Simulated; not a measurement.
# CsBr3, r2SCAN: a self-consistent calculation at fixed positions

Program: an electronic-structure code (development build), plane waves with its own PAW datasets. The cell is a crystal's, with a point defect. It was generated, and needn't be a real material.

## Input

Lengths are in Å, energies in eV and positions fractional. Keys for the starting density, mixing and convergence are left out.

```yaml
crystal:
  lattice:
    - [5.313818, 0.031184, -0.054279]
    - [0.031184, 5.431543, 0.020478]
    - [-0.054279, 0.020478, 5.60174]
  atoms:
    - { symbol: Cs, position: [0.965385, 0.021419, 0.00153] }
    - { symbol: Br, position: [0.007633, 0.468351, 0.487753] }
    - { symbol: Br, position: [0.489955, 0.958289, 0.495723] }
    - { symbol: Br, position: [0.499602, 0.534638, 0.013186] }
kpoints:
  mp_grid: { grid: [4, 4, 3], shift: [0.0, 0.5, 0.0] }
magnetization:
  spin_polarized: false
scf:
  occupations: { method: fermi_dirac }
  lower_state_search: "off"
hamiltonian:
  pseudopotentials: { kind: paw }
  xc: r2scan
basis:
  ecutwfc: 500
```

## Result

- Free energy: -14067.0877 eV per cell, -3516.7719 eV per atom (its zero depends on the PAW datasets)
- Energy extrapolated to zero smearing: -14066.9411 eV per cell
- Valence electrons: 30
- k-points at the start of the run: 24
- Spin: not polarised

Electrons near each atom are the smooth valence density's integral over a sphere (radii in Å: Cs 1.40, Br 1.40). The spheres may overlap, only waves up to 11 Å⁻¹ are summed, and the values aren't ionic charges.

| Atom | Electrons |
|---|---|
| Cs 1 | 6.68 |
| Br 2 | 5.84 |
| Br 3 | 5.84 |
| Br 4 | 5.86 |

Long-wave Fourier components of the smooth valence density, as its integral over the cell times exp(-iG·r), in electrons:

| h k l | d, Å | Re | Im |
|---|---|---|---|
| 0 0 1 | 5.601 | 0.81 | -1.08 |
| 0 1 0 | 5.431 | 0.73 | 0.66 |
| 1 0 0 | 5.313 | 0.59 | 0.71 |
| 0 1 1 | 3.914 | 0.50 | 0.54 |
| 1 0 -1 | 3.893 | 0.30 | 1.33 |
| 0 1 -1 | 3.884 | 0.45 | -0.44 |
| 1 1 0 | 3.820 | 0.52 | -2.39 |
| 1 0 1 | 3.817 | 0.23 | 1.47 |
| 1 -1 0 | 3.776 | 0.18 | 4.12 |
| 1 1 -1 | 3.169 | 12.4 | 1.02 |
| 1 -1 -1 | 3.159 | 12.0 | 0.42 |
| 1 1 1 | 3.143 | 12.0 | 1.08 |
| 1 -1 1 | 3.103 | 11.9 | 0.47 |
| 0 0 2 | 2.800 | 9.80 | 0.03 |

This state isn't known to be the ground state.
